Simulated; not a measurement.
# Ag2InLa, a composed functional: a self-consistent calculation at fixed positions

Program: an electronic-structure code (development build), plane waves with its own PAW datasets. The cell is a known structure type with other elements put in, at an estimated volume. It was generated, and needn't be a real material.

## Input

Lengths are in Å, energies in eV and positions fractional. Keys for the starting density, mixing and convergence are left out.

```yaml
crystal:
  lattice:
    - [0.0, 3.546087, 3.546087]
    - [3.546087, 0.0, 3.546087]
    - [3.546087, 3.546087, 0.0]
  atoms:
    - { symbol: Ag, position: [0.25, 0.25, 0.25] }
    - { symbol: Ag, position: [0.75, 0.75, 0.75] }
    - { symbol: In, position: [0.0, 0.0, 0.0] }
    - { symbol: La, position: [0.5, 0.5, 0.5] }
kpoints:
  mp_grid: { grid: [5, 5, 5], shift: [0.0, 0.0, 0.0] }
magnetization:
  spin_polarized: false
scf:
  occupations: { method: tetrahedron }
  lower_state_search: "off"
hamiltonian:
  pseudopotentials: { kind: paw }
  xc:
    exchange: { pbe: { weight: 1.0, kappa: 0.539, mu: 0.1087 } }
    correlation: lda
basis:
  ecutwfc: 420
```

## Result

- Free energy: -26858.8763 eV per cell, -6714.7191 eV per atom (its zero depends on the PAW datasets)
- Valence electrons: 62
- k-points at the start of the run: 10
- Spin: not polarised

Electrons near each atom are the smooth valence density's integral over a sphere (radii in Å: Ag 1.40, In 1.40, La 1.40). The spheres may overlap, only waves up to 11 Å⁻¹ are summed, and the values aren't ionic charges.

| Atom | Electrons |
|---|---|
| Ag 1 | 18.14 |
| Ag 2 | 18.14 |
| In 3 | 11.49 |
| La 4 | 8.30 |

Long-wave Fourier components of the smooth valence density, as its integral over the cell times exp(-iG·r), in electrons:

| h k l | d, Å | Re | Im |
|---|---|---|---|
| 0 0 1 | 4.095 | 3.37 | 0.00 |
| 0 1 0 | 4.095 | 3.37 | 0.00 |
| 1 0 0 | 4.095 | 3.37 | 0.00 |
| 1 1 1 | 4.095 | 3.37 | 0.00 |
| 0 1 1 | 3.546 | -14.4 | 0.00 |
| 1 0 1 | 3.546 | -14.4 | 0.00 |
| 1 1 0 | 3.546 | -14.4 | 0.00 |
| 0 1 -1 | 2.507 | 30.7 | 0.00 |
| 1 0 -1 | 2.507 | 30.7 | 0.00 |
| 1 1 2 | 2.507 | 30.7 | 0.00 |
| 1 -1 0 | 2.507 | 30.7 | 0.00 |
| 1 2 1 | 2.507 | 30.7 | 0.00 |
| 2 1 1 | 2.507 | 30.7 | 0.00 |
| 0 1 2 | 2.138 | 3.37 | 0.00 |

This state isn't known to be the ground state.
